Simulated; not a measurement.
# PbTiO3BaAlGeH, r2SCAN: a self-consistent calculation at fixed positions

Program: an electronic-structure code (development build), plane waves with its own PAW datasets. The cell is a stack of two films. It was generated, and needn't be a real material.

## Input

Lengths are in Å, energies in eV and positions fractional. Keys for the starting density, mixing and convergence are left out.

```yaml
crystal:
  lattice:
    - [5.539224, 0.058888, -0.036081]
    - [0.045211, 4.100081, -0.02229]
    - [-0.044642, -0.035921, 6.643092]
  atoms:
    - { symbol: Pb, position: [0.945401, 0.075852, 0.30166] }
    - { symbol: Ti, position: [0.455001, 0.56444, 0.295807] }
    - { symbol: O, position: [0.199992, 0.551552, 0.111588] }
    - { symbol: O, position: [0.457902, 0.079028, 0.300781] }
    - { symbol: O, position: [0.686905, 0.576731, 0.113497] }
    - { symbol: Ba, position: [0.586479, 0.320896, 0.691351] }
    - { symbol: Al, position: [0.12811, 0.795368, 0.530591] }
    - { symbol: Ge, position: [0.022838, 0.818861, 0.904736] }
    - { symbol: H, position: [0.46572, 0.76831, 0.532337] }
kpoints:
  mp_grid: { grid: [3, 5, 3], shift: [0.5, 0.5, 0.0] }
magnetization:
  spin_polarized: true
scf:
  occupations: { method: fermi_dirac }
hamiltonian:
  pseudopotentials: { kind: paw }
  xc: r2scan
basis:
  ecutwfc: 500
```

## Result

- Free energy: -26952.8184 eV per cell, -2994.7576 eV per atom (its zero depends on the PAW datasets)
- Energy extrapolated to zero smearing: -26952.7641 eV per cell
- Valence electrons: 72
- k-points at the start of the run: 23
- Spin: collinear, with every site's spin moment under 0.01 μB

Electrons near each atom are the smooth valence density's integral over a sphere (radii in Å: Pb 1.40, Ti 1.40, O 0.95, Ba 1.40, Al 1.40, Ge 1.40, H 0.66). The spheres may overlap, only waves up to 11 Å⁻¹ are summed, and the values aren't ionic charges.

| Atom | Electrons |
|---|---|
| Pb 1 | 12.15 |
| Ti 2 | 12.08 |
| O 3 | 5.68 |
| O 4 | 5.66 |
| O 5 | 5.65 |
| Ba 6 | 7.43 |
| Al 7 | 2.62 |
| Ge 8 | 12.83 |
| H 9 | 0.76 |

Long-wave Fourier components of the smooth valence density, as its integral over the cell times exp(-iG·r), in electrons:

| h k l | d, Å | Re | Im |
|---|---|---|---|
| 0 0 1 | 6.642 | 4.82 | -19.4 |
| 1 0 0 | 5.538 | 1.82 | -0.32 |
| 1 0 -1 | 4.281 | 13.8 | -7.77 |
| 1 0 1 | 4.226 | 9.46 | 5.29 |
| 0 1 0 | 4.099 | -1.65 | 7.96 |
| 0 1 -1 | 3.505 | -2.03 | 9.16 |
| 0 1 1 | 3.472 | -6.87 | 13.8 |
| 1 1 0 | 3.329 | 20.5 | 9.37 |
| 0 0 2 | 3.321 | -13.2 | 8.57 |
| 1 -1 0 | 3.261 | 10.9 | -5.04 |
| 1 1 -1 | 2.996 | 6.54 | 10.5 |
| 1 1 1 | 2.957 | -7.29 | 2.89 |
| 1 -1 1 | 2.928 | 16.3 | -14.3 |
| 1 -1 -1 | 2.927 | -13.6 | -1.83 |

This state isn't known to be the ground state.
